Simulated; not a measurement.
# Ir4Dy4Si4, PBE: a self-consistent calculation at fixed positions

Program: an electronic-structure code (development build), plane waves with its own PAW datasets. The cell is strained, with displaced atoms. It was generated, and needn't be a real material.

## Input

Lengths are in Å, energies in eV and positions fractional. Keys for the starting density, mixing and convergence are left out.

```yaml
crystal:
  lattice:
    - [6.905887, 0.004833, -0.005911]
    - [0.002973, 4.325245, 0.031077]
    - [-0.00645, 0.055133, 7.765884]
  atoms:
    - { symbol: Ir, position: [0.159411, 0.275495, 0.061257] }
    - { symbol: Ir, position: [0.333918, 0.77612, 0.568667] }
    - { symbol: Ir, position: [0.655465, 0.260673, 0.429644] }
    - { symbol: Ir, position: [0.83525, 0.746316, 0.939634] }
    - { symbol: Dy, position: [0.990755, 0.231617, 0.683535] }
    - { symbol: Dy, position: [0.504332, 0.736397, 0.203393] }
    - { symbol: Dy, position: [0.501447, 0.243088, 0.80453] }
    - { symbol: Dy, position: [0.005724, 0.766387, 0.331581] }
    - { symbol: Si, position: [0.25776, 0.253291, 0.373104] }
    - { symbol: Si, position: [0.237656, 0.751012, 0.86766] }
    - { symbol: Si, position: [0.739512, 0.268454, 0.109295] }
    - { symbol: Si, position: [0.735624, 0.757266, 0.639222] }
kpoints:
  mp_grid: { grid: [3, 4, 3], shift: [0.0, 0.5, 0.0] }
magnetization:
  spin_polarized: false
scf:
  occupations: { method: methfessel_paxton, width: 0.0989 }
  lower_state_search: "off"
hamiltonian:
  pseudopotentials: { kind: paw }
  xc: pbe
basis:
  ecutwfc: 420
```

## Result

- Free energy: -92698.2889 eV per cell, -7724.8574 eV per atom (its zero depends on the PAW datasets)
- Energy extrapolated to zero smearing: -92698.2640 eV per cell
- Valence electrons: 164
- k-points at the start of the run: 18
- Spin: not polarised

Electrons near each atom are the smooth valence density's integral over a sphere (radii in Å: Ir 1.40, Dy 1.40, Si 1.40). The spheres may overlap, only waves up to 11 Å⁻¹ are summed, and the values aren't ionic charges.

| Atom | Electrons |
|---|---|
| Ir 1 | 15.81 |
| Ir 2 | 15.94 |
| Ir 3 | 15.86 |
| Ir 4 | 15.90 |
| Dy 5 | 17.99 |
| Dy 6 | 18.00 |
| Dy 7 | 17.99 |
| Dy 8 | 17.96 |
| Si 9 | 3.45 |
| Si 10 | 3.43 |
| Si 11 | 3.42 |
| Si 12 | 3.46 |

Long-wave Fourier components of the smooth valence density, as its integral over the cell times exp(-iG·r), in electrons:

| h k l | d, Å | Re | Im |
|---|---|---|---|
| 0 0 1 | 7.765 | -3.95 | 0.78 |
| 1 0 0 | 6.906 | -0.65 | 0.77 |
| 1 0 -1 | 5.165 | 2.35 | -0.09 |
| 1 0 1 | 5.156 | 1.81 | 2.61 |
| 0 1 0 | 4.325 | 1.43 | -0.02 |
| 0 0 2 | 3.883 | -8.27 | 2.99 |
| 0 1 1 | 3.802 | 24.6 | 2.31 |
| 0 1 -1 | 3.756 | -34.2 | -5.86 |
| 1 1 0 | 3.668 | 3.01 | -0.33 |
| 1 -1 0 | 3.663 | 1.16 | -1.81 |
| 2 0 0 | 3.453 | 29.3 | -2.01 |
| 1 0 -2 | 3.387 | 27.3 | -0.60 |
| 1 0 2 | 3.382 | -14.1 | -0.78 |
| 1 1 1 | 3.331 | -32.6 | 0.87 |

This state isn't known to be the ground state.
